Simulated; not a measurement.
# O3TiLa, PBE with spin-orbit coupling: a self-consistent calculation at fixed positions

Program: an electronic-structure code (development build), plane waves with its own PAW datasets. The cell matches entry 4124868 of the Crystallography Open Database, at 1.030 times its volume per atom.

## Input

Lengths are in Å, energies in eV and positions fractional. Keys for the starting density, mixing and convergence are left out.

```yaml
crystal:
  lattice:
    - [3.958283, 0.0, 0.0]
    - [0.0, 3.958283, 0.0]
    - [0.0, 0.0, 3.958283]
  atoms:
    - { symbol: O, position: [0.5, 0.5, 0.0] }
    - { symbol: O, position: [0.0, 0.5, 0.5] }
    - { symbol: O, position: [0.5, 0.0, 0.5] }
    - { symbol: Ti, position: [0.5, 0.5, 0.5] }
    - { symbol: La, position: [0.0, 0.0, 0.0] }
kpoints:
  mp_grid: { grid: [5, 5, 5], shift: [0.5, 0.5, 0.5] }
magnetization:
  noncollinear: true
  spin_orbit: true
scf:
  occupations: { method: cold, width: 0.0106 }
hamiltonian:
  pseudopotentials: { kind: paw_fr }
  xc: pbe
basis:
  ecutwfc: 420
```

## Result

- Free energy: -10465.9415 eV per cell, -2093.1883 eV per atom (its zero depends on the PAW datasets)
- Energy extrapolated to zero smearing: -10465.9414 eV per cell
- Valence electrons: 41
- k-points at the start of the run: 10
- Spin: spinor wavefunctions, with every site's spin moment under 0.01 μB

Electrons near each atom are the smooth valence density's integral over a sphere (radii in Å: O 0.95, Ti 1.40, La 1.40). The spheres may overlap, only waves up to 11 Å⁻¹ are summed, and the values aren't ionic charges.

| Atom | Electrons |
|---|---|
| O 1 | 5.72 |
| O 2 | 5.72 |
| O 3 | 5.72 |
| Ti 4 | 12.04 |
| La 5 | 8.12 |

Long-wave Fourier components of the smooth valence density, as the integral over the cell of the density times exp(-iG·r), in electrons:

| h k l | d, Å | Re | Im |
|---|---|---|---|
| 0 0 1 | 3.958 | -8.02 | 0.00 |
| 0 1 0 | 3.958 | -8.02 | 0.00 |
| 1 0 0 | 3.958 | -8.02 | 0.00 |
| 0 1 1 | 2.799 | 6.12 | 0.00 |
| 0 1 -1 | 2.799 | 6.12 | 0.00 |
| 1 0 1 | 2.799 | 6.12 | 0.00 |
| 1 0 -1 | 2.799 | 6.12 | 0.00 |
| 1 1 0 | 2.799 | 6.12 | 0.00 |
| 1 -1 0 | 2.799 | 6.12 | 0.00 |
| 1 1 1 | 2.285 | 7.37 | 0.00 |
| 1 1 -1 | 2.285 | 7.37 | 0.00 |
| 1 -1 1 | 2.285 | 7.37 | 0.00 |
| 1 -1 -1 | 2.285 | 7.37 | 0.00 |
| 0 0 2 | 1.979 | 15.0 | 0.00 |

This state isn't known to be the ground state.
